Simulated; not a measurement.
# Ni2F4, PBE +U: a self-consistent calculation at fixed positions

Program: an electronic-structure code (development build), plane waves with its own PAW datasets. The cell is a known structure type with other elements put in, at an estimated volume. It was generated, and needn't be a real material.

## Input

Lengths are in Å, energies in eV and positions fractional. Keys for the starting density, mixing and convergence are left out.

```yaml
crystal:
  lattice:
    - [4.78707151, 0.0, 0.0]
    - [0.0, 4.78707151, 0.0]
    - [0.0, 0.0, 3.14678948]
  atoms:
    - { symbol: Ni, position: [0.0, 0.0, 0.0], spin: 2.0 }
    - { symbol: Ni, position: [0.5, 0.5, 0.5], spin: -2.0 }
    - { symbol: F, position: [0.304, 0.304, 0.0] }
    - { symbol: F, position: [0.696, 0.696, 0.0] }
    - { symbol: F, position: [0.804, 0.196, 0.5] }
    - { symbol: F, position: [0.196, 0.804, 0.5] }
kpoints:
  mp_grid: { grid: [4, 4, 6], shift: [0.0, 0.0, 0.0] }
magnetization:
  spin_polarized: true
scf:
  occupations: { method: fermi_dirac }
hamiltonian:
  pseudopotentials: { kind: paw }
  xc: pbe
  hubbard:
    projectors: all-electron-ortho-atomic
    sites: [{ species: Ni, l: d, u_eff: 1.92 }]
basis:
  ecutwfc: 420
```

## Result

- Free energy: -14911.4895 eV per cell, -2485.2482 eV per atom (its zero depends on the PAW datasets)
- Energy extrapolated to zero smearing: -14911.4895 eV per cell
- Valence electrons: 64
- k-points at the start of the run: 28
- Spin: collinear
- Total spin moment of the cell: about 0.0 μB

Electrons near each atom are the smooth valence density's integral over a sphere (radii in Å: Ni 1.38, F 0.96). The spheres may overlap, only waves up to 11 Å⁻¹ are summed, and the values aren't ionic charges. The spin moments are the program's own, from other spheres that don't overlap.

| Atom | Electrons | Spin moment, μB |
|---|---|---|
| Ni 1 | 17.34 | 1.69 |
| Ni 2 | 17.34 | -1.69 |
| F 3 | 6.72 | -0.04 |
| F 4 | 6.72 | -0.04 |
| F 5 | 6.72 | 0.04 |
| F 6 | 6.72 | 0.04 |

Long-wave Fourier components of the smooth valence density, as its integral over the cell times exp(-iG·r), in electrons:

| h k l | d, Å | Re | Im |
|---|---|---|---|
| 1 1 0 | 3.385 | 30.6 | 0.00 |
| 1 -1 0 | 3.385 | 30.6 | 0.00 |
| 0 1 1 | 2.630 | 18.4 | 0.00 |
| 0 1 -1 | 2.630 | 18.4 | 0.00 |
| 1 0 1 | 2.630 | 18.4 | 0.00 |
| 1 0 -1 | 2.630 | 18.4 | 0.00 |
| 0 2 0 | 2.393 | 9.20 | 0.00 |
| 2 0 0 | 2.393 | 9.20 | 0.00 |
| 1 1 1 | 2.305 | -16.2 | 0.00 |
| 1 1 -1 | 2.305 | -16.2 | 0.00 |
| 1 -1 1 | 2.305 | 16.2 | 0.00 |
| 1 -1 -1 | 2.305 | 16.2 | 0.00 |
| 1 2 0 | 2.141 | 10.1 | 0.00 |
| 1 -2 0 | 2.141 | -10.1 | 0.00 |

This state isn't known to be the ground state.
